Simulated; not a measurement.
# NH3, BLYP: a self-consistent calculation at fixed positions

Program: an electronic-structure code (development build), plane waves with its own PAW datasets. The system is an isolated atom, molecule or cluster in a periodic box.

## Input

Lengths are in Å, energies in eV and positions fractional. Keys for the starting density, mixing and convergence are left out.

```yaml
crystal:
  lattice:
    - [11.365722, 0.0, 0.0]
    - [0.0, 10.670507, 0.0]
    - [0.0, 0.0, 11.10244]
  atoms:
    - { symbol: "N", position: [0.476248305, 0.53746271, 0.502918833] }
    - { symbol: H, position: [0.434244955, 0.513054119, 0.555457389] }
    - { symbol: H, position: [0.565755045, 0.531754242, 0.519796981] }
    - { symbol: H, position: [0.490523001, 0.46253729, 0.444542611] }
kpoints:
  mp_grid: { grid: [1, 1, 1], shift: [0.0, 0.0, 0.0] }
magnetization:
  spin_polarized: false
scf:
  occupations: { method: gaussian, width: 0.015 }
  lower_state_search: "off"
hamiltonian:
  pseudopotentials: { kind: paw }
  xc: blyp
basis:
  ecutwfc: 420
```

## Result

- Free energy: -432.0061 eV per cell, -108.0015 eV per atom (its zero depends on the PAW datasets)
- Energy extrapolated to zero smearing: -432.0061 eV per cell
- Valence electrons: 8
- k-points at the start of the run: 1
- Spin: not polarised

Electrons near each atom are the smooth valence density's integral over a sphere (radii in Å: N 1.02, H 0.66). The spheres may overlap, only waves up to 11 Å⁻¹ are summed, and the values aren't ionic charges.

| Atom | Electrons |
|---|---|
| N 1 | 5.62 |
| H 2 | 1.49 |
| H 3 | 0.93 |
| H 4 | 0.93 |

Long-wave Fourier components of the smooth valence density, as its integral over the cell times exp(-iG·r), in electrons:

| h k l | d, Å | Re | Im |
|---|---|---|---|
| 1 0 0 | 11.366 | -7.57 | -0.86 |
| 0 0 1 | 11.102 | -7.64 | 0.16 |
| 0 1 0 | 10.671 | -7.50 | 1.33 |
| 1 0 1 | 7.942 | 7.26 | 0.68 |
| 1 0 -1 | 7.942 | 7.20 | 0.94 |
| 1 1 0 | 7.779 | 7.25 | -0.46 |
| 1 -1 0 | 7.779 | 6.94 | 2.05 |
| 0 1 1 | 7.693 | 7.07 | -1.45 |
| 0 1 -1 | 7.693 | 7.25 | -1.13 |
| 1 1 1 | 6.371 | -6.88 | 0.59 |
| 1 1 -1 | 6.371 | -6.98 | 0.32 |
| 1 -1 1 | 6.371 | -6.75 | -1.84 |
| 1 -1 -1 | 6.371 | -6.52 | -2.11 |
| 2 0 0 | 5.683 | 6.42 | 1.54 |

This state isn't known to be the ground state.
